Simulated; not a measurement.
# BaVO3, a composed functional: a self-consistent calculation at fixed positions

Program: an electronic-structure code (development build), plane waves with its own PAW datasets. The cell is a known structure type with other elements put in, at an estimated volume. It was generated, and needn't be a real material.

## Input

Lengths are in Å, energies in eV and positions fractional. Keys for the starting density, mixing and convergence are left out.

```yaml
crystal:
  lattice:
    - [4.03622476, 0.0, 0.0]
    - [0.0, 4.03622476, 0.0]
    - [0.0, 0.0, 4.05984329]
  atoms:
    - { symbol: Ba, position: [0.0, 0.0, 0.0], spin: 0.0 }
    - { symbol: V, position: [0.5, 0.5, 0.5021], spin: 2.0 }
    - { symbol: O, position: [0.5, 0.5, 0.9847], spin: 0.0 }
    - { symbol: O, position: [0.5, 0.0, 0.513], spin: 0.0 }
    - { symbol: O, position: [0.0, 0.5, 0.513], spin: 0.0 }
kpoints:
  mp_grid: { grid: [5, 5, 5], shift: [0, 0, 0] }
magnetization:
  spin_polarized: true
scf:
  occupations: { method: fermi_dirac, width: 0.1253 }
hamiltonian:
  pseudopotentials: { kind: paw }
  xc: { exchange: pbesol, correlation: pbesol, exx: { coeff: 0.31 } }
basis:
  ecutwfc: 420
```

## Result

- Free energy: -10486.5507 eV per cell, -2097.3101 eV per atom (its zero depends on the PAW datasets)
- Energy extrapolated to zero smearing: -10486.5507 eV per cell
- Valence electrons: 41
- k-points at the start of the run: 18
- Spin: collinear
- Total spin moment of the cell: about 1.0 μB

Electrons near each atom are the smooth valence density's integral over a sphere (radii in Å: Ba 1.40, V 1.40, O 0.95). The spheres may overlap, only waves up to 11 Å⁻¹ are summed, and the values aren't ionic charges. The spin moments are the program's own, from other spheres that don't overlap.

| Atom | Electrons | Spin moment, μB |
|---|---|---|
| Ba 1 | 7.39 | 0.00 |
| V 2 | 12.52 | 0.84 |
| O 3 | 5.69 | -0.01 |
| O 4 | 5.69 | -0.02 |
| O 5 | 5.69 | -0.02 |

Long-wave Fourier components of the smooth valence density, as the integral over the cell of the density times exp(-iG·r), in electrons:

| h k l | d, Å | Re | Im |
|---|---|---|---|
| 0 0 1 | 4.060 | -9.47 | 1.50 |
| 0 1 0 | 4.036 | -9.50 | 0.00 |
| 1 0 0 | 4.036 | -9.50 | 0.00 |
| 0 1 1 | 2.862 | 6.57 | -0.54 |
| 0 1 -1 | 2.862 | 6.47 | 0.54 |
| 1 0 1 | 2.862 | 6.57 | -0.54 |
| 1 0 -1 | 2.862 | 6.47 | 0.54 |
| 1 1 0 | 2.854 | 6.43 | 0.00 |
| 1 -1 0 | 2.854 | 6.54 | 0.00 |
| 1 1 1 | 2.335 | 6.21 | -0.15 |
| 1 1 -1 | 2.335 | 6.30 | 0.14 |
| 1 -1 1 | 2.335 | 6.20 | -0.15 |
| 1 -1 -1 | 2.335 | 6.20 | 0.15 |
| 0 0 2 | 2.030 | 15.8 | -0.55 |

This state isn't known to be the ground state. A hybrid can settle in a wrong state on a partly filled d or f shell, so these values are doubtful.
